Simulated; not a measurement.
# O8K4F4S4, r2SCAN: a self-consistent calculation at fixed positions

Program: an electronic-structure code (development build), plane waves with its own PAW datasets. The cell is strained, with displaced atoms. It was generated, and needn't be a real material.

## Input

Lengths are in Å, energies in eV and positions fractional. Keys for the starting density, mixing and convergence are left out.

```yaml
crystal:
  lattice:
    - [6.806521, -0.152216, -0.308131]
    - [-1.707012, 5.56306, 4.521413]
    - [-1.459382, -5.678326, 4.747708]
  atoms:
    - { symbol: O, position: [0.69114, 0.184505, 0.150413] }
    - { symbol: O, position: [0.687783, 0.682007, 0.647549] }
    - { symbol: O, position: [0.310129, 0.601825, 0.062768] }
    - { symbol: O, position: [0.307872, 0.104942, 0.565009] }
    - { symbol: O, position: [0.307771, 0.311414, 0.351951] }
    - { symbol: O, position: [0.305383, 0.813001, 0.855156] }
    - { symbol: O, position: [0.691407, 0.89985, 0.436166] }
    - { symbol: O, position: [0.691257, 0.397332, 0.939082] }
    - { symbol: K, position: [0.292035, 0.697489, 0.44954] }
    - { symbol: K, position: [0.285709, 0.202394, 0.951357] }
    - { symbol: K, position: [0.711059, 0.801518, 0.045832] }
    - { symbol: K, position: [0.714135, 0.303483, 0.549019] }
    - { symbol: F, position: [0.87885, 0.516663, 0.265634] }
    - { symbol: F, position: [0.879889, 0.010025, 0.766454] }
    - { symbol: F, position: [0.119745, 0.985477, 0.237401] }
    - { symbol: F, position: [0.118082, 0.489419, 0.732796] }
    - { symbol: S, position: [0.828044, 0.341635, 0.089998] }
    - { symbol: S, position: [0.83152, 0.842034, 0.592989] }
    - { symbol: S, position: [0.174159, 0.160315, 0.41114] }
    - { symbol: S, position: [0.175228, 0.66265, 0.910353] }
kpoints:
  mp_grid: { grid: [3, 3, 3], shift: [0.0, 0.5, 0.5] }
magnetization:
  spin_polarized: false
scf:
  occupations: { method: gaussian, width: 0.0196 }
  lower_state_search: "off"
hamiltonian:
  pseudopotentials: { kind: paw }
  xc: r2scan
basis:
  ecutwfc: 500
```

## Result

- Free energy: -17584.9966 eV per cell, -879.2498 eV per atom (its zero depends on the PAW datasets)
- Energy extrapolated to zero smearing: -17584.9966 eV per cell
- Valence electrons: 136
- k-points at the start of the run: 14
- Spin: not polarised

Electrons near each atom are the smooth valence density's integral over a sphere (radii in Å: O 0.95, K 1.40, F 0.96, S 1.32). The spheres may overlap, only waves up to 11 Å⁻¹ are summed, and the values aren't ionic charges.

| Atom | Electrons |
|---|---|
| O 1 | 5.95 |
| O 2 | 5.93 |
| O 3 | 5.88 |
| O 4 | 5.90 |
| O 5 | 6.03 |
| O 6 | 6.07 |
| O 7 | 5.83 |
| O 8 | 5.90 |
| K 9 | 7.82 |
| K 10 | 7.82 |
| K 11 | 7.82 |
| K 12 | 7.82 |
| F 13 | 6.83 |
| F 14 | 6.86 |
| F 15 | 6.84 |
| F 16 | 6.84 |
| S 17 | 8.27 |
| S 18 | 8.14 |
| S 19 | 8.57 |
| S 20 | 8.63 |

Long-wave Fourier components of the smooth valence density, as its integral over the cell times exp(-iG·r), in electrons:

| h k l | d, Å | Re | Im |
|---|---|---|---|
| 0 0 1 | 7.226 | 0.01 | -0.06 |
| 0 1 0 | 6.931 | -0.31 | 0.21 |
| 1 0 0 | 6.334 | 4.52 | -0.07 |
| 1 -1 0 | 5.639 | 0.41 | -0.04 |
| 0 1 -1 | 5.613 | 0.87 | 0.56 |
| 1 0 -1 | 5.510 | -0.04 | -0.28 |
| 1 -1 -1 | 4.579 | -2.33 | -0.08 |
| 0 1 1 | 4.555 | -15.7 | 0.24 |
| 1 -1 1 | 4.323 | -13.6 | 0.41 |
| 1 0 1 | 4.256 | -0.04 | 0.26 |
| 1 1 -1 | 4.089 | 13.6 | 0.33 |
| 1 1 0 | 4.082 | 0.20 | -0.03 |
| 0 0 2 | 3.613 | 9.85 | 0.31 |
| 1 0 -2 | 3.552 | -45.2 | -0.26 |

This state isn't known to be the ground state.
